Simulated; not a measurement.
# I2Eu2O4F4B, r2SCAN: a self-consistent calculation at fixed positions

Program: an electronic-structure code (development build), plane waves with its own PAW datasets. The cell is a crystal's, with a point defect. It was generated, and needn't be a real material.

## Input

Lengths are in Å, energies in eV and positions fractional. Keys for the starting density, mixing and convergence are left out.

```yaml
crystal:
  lattice:
    - [3.532365, 3.735634, -0.008678]
    - [3.501589, -3.706318, 0.060585]
    - [-0.055065, 0.069994, -7.5371]
  atoms:
    - { symbol: I, position: [0.545634, 0.476525, 0.758944] }
    - { symbol: I, position: [0.459663, 0.528426, 0.242968] }
    - { symbol: Eu, position: [0.019744, 0.011038, 0.03949] }
    - { symbol: Eu, position: [0.962634, 0.00558, 0.487614] }
    - { symbol: O, position: [0.6884, 0.329908, 0.948676] }
    - { symbol: O, position: [0.294044, 0.677985, 0.427748] }
    - { symbol: O, position: [0.320438, 0.666091, 0.062047] }
    - { symbol: O, position: [0.661323, 0.332596, 0.547415] }
    - { symbol: F, position: [0.225736, 0.17504, 0.754225] }
    - { symbol: F, position: [0.746602, 0.852471, 0.254298] }
    - { symbol: F, position: [0.153438, 0.291988, 0.241805] }
    - { symbol: F, position: [0.835665, 0.765303, 0.734429] }
    - { symbol: B, position: [0.491301, 0.011259, 0.275765] }
kpoints:
  mp_grid: { grid: [4, 4, 3], shift: [0.0, 0.0, 0.5] }
magnetization:
  spin_polarized: false
scf:
  occupations: { method: fermi_dirac }
  lower_state_search: standard
hamiltonian:
  pseudopotentials: { kind: paw }
  xc: r2scan
total_charge: -2
basis:
  ecutwfc: 500
```

## Result

- Free energy: -38237.4126 eV per cell, -2941.3394 eV per atom (its zero depends on the PAW datasets)
- Energy extrapolated to zero smearing: -38237.2171 eV per cell
- Valence electrons: 125
- k-points at the start of the run: 26
- Spin: not polarised

Electrons near each atom are the smooth valence density's integral over a sphere (radii in Å: I 1.40, Eu 1.40, O 0.95, F 0.96, B 1.15). The spheres may overlap, only waves up to 11 Å⁻¹ are summed, and the values aren't ionic charges.

| Atom | Electrons |
|---|---|
| I 1 | 16.00 |
| I 2 | 16.50 |
| Eu 3 | 15.00 |
| Eu 4 | 14.98 |
| O 5 | 5.81 |
| O 6 | 5.84 |
| O 7 | 5.95 |
| O 8 | 5.78 |
| F 9 | 6.78 |
| F 10 | 6.94 |
| F 11 | 6.92 |
| F 12 | 6.82 |
| B 13 | 2.89 |

Long-wave Fourier components of the smooth valence density, as its integral over the cell times exp(-iG·r), in electrons:

| h k l | d, Å | Re | Im |
|---|---|---|---|
| 0 0 1 | 7.535 | 0.44 | -8.68 |
| 1 0 0 | 5.133 | -3.38 | 1.42 |
| 0 1 0 | 5.090 | -2.46 | -1.66 |
| 0 1 -1 | 4.264 | -10.9 | 2.78 |
| 1 0 1 | 4.247 | -13.0 | -5.91 |
| 1 0 -1 | 4.238 | 10.8 | -3.85 |
| 0 1 1 | 4.173 | 6.02 | -5.94 |
| 0 0 2 | 3.768 | -12.5 | -3.33 |
| 1 -1 0 | 3.720 | 48.9 | 4.79 |
| 1 1 0 | 3.517 | 42.1 | 1.64 |
| 1 -1 1 | 3.361 | 27.0 | -0.04 |
| 1 -1 -1 | 3.312 | -24.7 | -3.45 |
| 1 1 -1 | 3.205 | -2.43 | -3.53 |
| 1 1 1 | 3.169 | 5.02 | -7.90 |

This state isn't known to be the ground state.
